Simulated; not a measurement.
# H4O12, a composed functional: a self-consistent calculation at fixed positions

Program: an electronic-structure code (development build), plane waves with its own PAW datasets. The cell is a known structure type with other elements put in, then strained and with its atoms displaced. It was generated, and needn't be a real material.

## Input

Lengths are in Å, energies in eV and positions fractional. Keys for the starting density, mixing and convergence are left out.

```yaml
crystal:
  lattice:
    - [4.798924, 0.014492, -0.024621]
    - [0.014126, 4.690428, 0.008155]
    - [-0.285393, 0.011404, 6.979741]
  atoms:
    - { symbol: H, position: [0.250126, 0.276656, 0.265046] }
    - { symbol: H, position: [0.742944, 0.768887, 0.199102] }
    - { symbol: H, position: [0.714029, 0.730549, 0.720113] }
    - { symbol: H, position: [0.208847, 0.220801, 0.779419] }
    - { symbol: O, position: [0.94076, 0.041393, 0.206175] }
    - { symbol: O, position: [0.027732, 0.540071, 0.296334] }
    - { symbol: O, position: [0.097531, 0.961157, 0.789774] }
    - { symbol: O, position: [0.944254, 0.446748, 0.719294] }
    - { symbol: O, position: [0.420138, 0.904257, 0.19203] }
    - { symbol: O, position: [0.536782, 0.487661, 0.296212] }
    - { symbol: O, position: [0.561402, 0.035975, 0.799694] }
    - { symbol: O, position: [0.464954, 0.52425, 0.692943] }
    - { symbol: O, position: [0.260014, 0.350116, 0.998219] }
    - { symbol: O, position: [0.759873, 0.848347, 0.475967] }
    - { symbol: O, position: [0.731564, 0.653475, 0.976969] }
    - { symbol: O, position: [0.261414, 0.166952, 0.525557] }
kpoints:
  mp_grid: { grid: [4, 4, 3], shift: [0.0, 0.0, 0.0] }
magnetization:
  spin_polarized: false
scf:
  occupations: { method: tetrahedron }
  lower_state_search: "off"
hamiltonian:
  pseudopotentials: { kind: paw }
  xc: { exchange: r2scan, correlation: pbesol }
basis:
  ecutwfc: 500
```

## Result

- Free energy: -6832.8230 eV per cell, -427.0514 eV per atom (its zero depends on the PAW datasets)
- Valence electrons: 76
- k-points at the start of the run: 26
- Spin: not polarised

Electrons near each atom are the smooth valence density's integral over a sphere (radii in Å: H 0.66, O 0.95). The spheres may overlap, only waves up to 11 Å⁻¹ are summed, and the values aren't ionic charges.

| Atom | Electrons |
|---|---|
| H 1 | 0.36 |
| H 2 | 0.40 |
| H 3 | 0.40 |
| H 4 | 0.50 |
| O 5 | 5.14 |
| O 6 | 5.13 |
| O 7 | 5.19 |
| O 8 | 5.14 |
| O 9 | 5.12 |
| O 10 | 5.13 |
| O 11 | 5.11 |
| O 12 | 5.14 |
| O 13 | 5.13 |
| O 14 | 5.10 |
| O 15 | 5.13 |
| O 16 | 5.10 |

Long-wave Fourier components of the smooth valence density, as its integral over the cell times exp(-iG·r), in electrons:

| h k l | d, Å | Re | Im |
|---|---|---|---|
| 0 0 1 | 6.978 | 0.65 | 1.10 |
| 1 0 0 | 4.794 | -1.35 | -0.75 |
| 0 1 0 | 4.690 | -1.25 | 1.49 |
| 1 0 -1 | 4.039 | -1.68 | 0.38 |
| 0 1 1 | 3.899 | 3.56 | 1.21 |
| 0 1 -1 | 3.886 | -3.75 | 0.14 |
| 1 0 1 | 3.869 | 0.27 | -1.53 |
| 0 0 2 | 3.489 | -14.5 | 0.82 |
| 1 1 0 | 3.363 | -11.9 | -3.43 |
| 1 -1 0 | 3.342 | 14.3 | 0.70 |
| 1 1 -1 | 3.065 | -1.08 | 0.26 |
| 1 -1 -1 | 3.056 | -4.72 | 0.84 |
| 1 1 1 | 2.995 | 1.04 | -3.41 |
| 1 -1 1 | 2.974 | 2.08 | 0.32 |

This state isn't known to be the ground state.
